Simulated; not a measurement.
# Cl4K2Pd, PBEsol with spin-orbit coupling: a self-consistent calculation at fixed positions

Program: an electronic-structure code (development build), plane waves with its own PAW datasets. The cell is strained, with displaced atoms. It was generated, and needn't be a real material.

## Input

Lengths are in Å, energies in eV and positions fractional. Keys for the starting density, mixing and convergence are left out.

```yaml
crystal:
  lattice:
    - [7.093232, 0.021994, 0.001484]
    - [0.021994, 7.112554, 0.058826]
    - [0.000862, 0.034158, 4.102098]
  atoms:
    - { symbol: Cl, position: [0.287599, 0.235037, 0.069059] }
    - { symbol: Cl, position: [0.769611, 0.235689, 0.971379] }
    - { symbol: Cl, position: [0.808432, 0.782124, 0.927473] }
    - { symbol: Cl, position: [0.239897, 0.737936, 0.972637] }
    - { symbol: K, position: [0.997938, 0.498187, 0.505559] }
    - { symbol: K, position: [0.473325, 0.947073, 0.516938] }
    - { symbol: Pd, position: [0.020752, 0.977561, 0.980623], spin: 1, spin_axis: [0.00021, 0.00833, 0.99997] }
kpoints:
  mp_grid: { grid: [3, 3, 5], shift: [0.5, 0.5, 0.5] }
magnetization:
  noncollinear: true
  spin_orbit: true
scf:
  occupations: { method: gaussian, width: 0.0191 }
hamiltonian:
  pseudopotentials: { kind: paw_fr }
  xc: pbesol
basis:
  ecutwfc: 420
```

## Result

- Free energy: -14192.5485 eV per cell, -2027.5069 eV per atom (its zero depends on the PAW datasets)
- Energy extrapolated to zero smearing: -14192.5485 eV per cell
- Valence electrons: 64
- k-points at the start of the run: 45
- Spin: spinor wavefunctions, with every site's spin moment under 0.01 μB

Electrons near each atom are the smooth valence density's integral over a sphere (radii in Å: Cl 1.28, K 1.40, Pd 1.40). The spheres may overlap, only waves up to 11 Å⁻¹ are summed, and the values aren't ionic charges.

| Atom | Electrons |
|---|---|
| Cl 1 | 6.13 |
| Cl 2 | 6.13 |
| Cl 3 | 6.42 |
| Cl 4 | 6.25 |
| K 5 | 7.82 |
| K 6 | 7.83 |
| Pd 7 | 17.40 |

Long-wave Fourier components of the smooth valence density, as its integral over the cell times exp(-iG·r), in electrons:

| h k l | d, Å | Re | Im |
|---|---|---|---|
| 0 1 0 | 7.112 | 17.8 | 4.52 |
| 1 0 0 | 7.093 | 18.4 | -3.65 |
| 1 1 0 | 5.038 | 2.87 | 1.04 |
| 1 -1 0 | 5.007 | 0.44 | -4.42 |
| 0 0 1 | 4.102 | 19.6 | 4.37 |
| 0 1 1 | 3.579 | 10.2 | 2.06 |
| 0 2 0 | 3.556 | 6.03 | 6.84 |
| 1 0 1 | 3.551 | 10.6 | 1.38 |
| 1 0 -1 | 3.550 | 17.1 | -3.41 |
| 2 0 0 | 3.547 | 8.25 | 4.11 |
| 0 1 -1 | 3.528 | 18.2 | -2.24 |
| 1 1 1 | 3.200 | 22.6 | 7.80 |
| 1 -1 -1 | 3.191 | 21.3 | -4.39 |
| 1 2 0 | 3.187 | 10.6 | -0.90 |

This state isn't known to be the ground state.
